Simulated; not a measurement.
# Na2Ca4Os2, PBE0: a self-consistent calculation at fixed positions

Program: an electronic-structure code (development build), plane waves with its own PAW datasets. The cell is a known structure type with other elements put in, at an estimated volume. It was generated, and needn't be a real material.

## Input

Lengths are in Å, energies in eV and positions fractional. Keys for the starting density, mixing and convergence are left out.

```yaml
crystal:
  lattice:
    - [3.607061, 0.0, 0.0]
    - [1.80353, -10.316683, 0.0]
    - [0.0, 0.0, -5.074599]
  atoms:
    - { symbol: Na, position: [0.03863, 0.92274, 0.75] }
    - { symbol: Na, position: [0.96137, 0.07726, 0.25] }
    - { symbol: Ca, position: [0.21876, 0.56248, 0.75] }
    - { symbol: Ca, position: [0.78124, 0.43752, 0.25] }
    - { symbol: Os, position: [0.80094, 0.39812, 0.75] }
    - { symbol: Os, position: [0.19906, 0.60188, 0.25] }
    - { symbol: Ca, position: [0.37994, 0.24012, 0.75] }
    - { symbol: Ca, position: [0.62006, 0.75988, 0.25] }
kpoints:
  mp_grid: { grid: [4, 1, 2], shift: [0, 0, 0] }
magnetization:
  spin_polarized: false
scf:
  occupations: { method: cold, width: 0.0109 }
hamiltonian:
  pseudopotentials: { kind: paw }
  xc: pbe0
basis:
  ecutwfc: 420
```

## Result

The hybrid ran on the mesh above. Its free energy and density were then corrected to a 5×2×4 mesh, by adding the change that a PBE run showed between the two meshes.

- Free energy: -33000.7010 eV per cell, -4125.0876 eV per atom (its zero depends on the PAW datasets)
- Valence electrons: 90
- k-points at the start of the run: 6
- Spin: not polarised

Electrons near each atom are the smooth valence density's integral over a sphere (radii in Å: Na 1.40, Ca 1.40, Os 1.40). The spheres may overlap, only waves up to 11 Å⁻¹ are summed, and the values aren't ionic charges.

| Atom | Electrons |
|---|---|
| Na 1 | 8.30 |
| Na 2 | 8.30 |
| Ca 3 | 9.21 |
| Ca 4 | 9.21 |
| Os 5 | 15.36 |
| Os 6 | 15.36 |
| Ca 7 | 8.96 |
| Ca 8 | 8.96 |

Long-wave Fourier components of the smooth valence density, as its integral over the cell times exp(-iG·r), in electrons:

| h k l | d, Å | Re | Im |
|---|---|---|---|
| 0 1 0 | 10.317 | -25.5 | 0.00 |
| 0 2 0 | 5.158 | 12.0 | 0.00 |
| 0 1 1 | 4.553 | 17.3 | 0.00 |
| 0 1 -1 | 4.553 | -17.3 | 0.00 |
| 0 2 1 | 3.618 | -21.9 | 0.00 |
| 0 2 -1 | 3.618 | 21.9 | 0.00 |
| 1 0 0 | 3.553 | 13.9 | 0.00 |
| 1 1 0 | 3.553 | 13.9 | 0.00 |
| 0 3 0 | 3.439 | 1.95 | 0.00 |
| 1 -1 0 | 3.194 | -5.27 | 0.00 |
| 1 2 0 | 3.194 | -5.23 | 0.00 |
| 1 0 1 | 2.911 | 4.54 | 0.00 |
| 1 0 -1 | 2.911 | -4.54 | 0.00 |
| 1 1 1 | 2.911 | -4.54 | 0.00 |

This state isn't known to be the ground state.
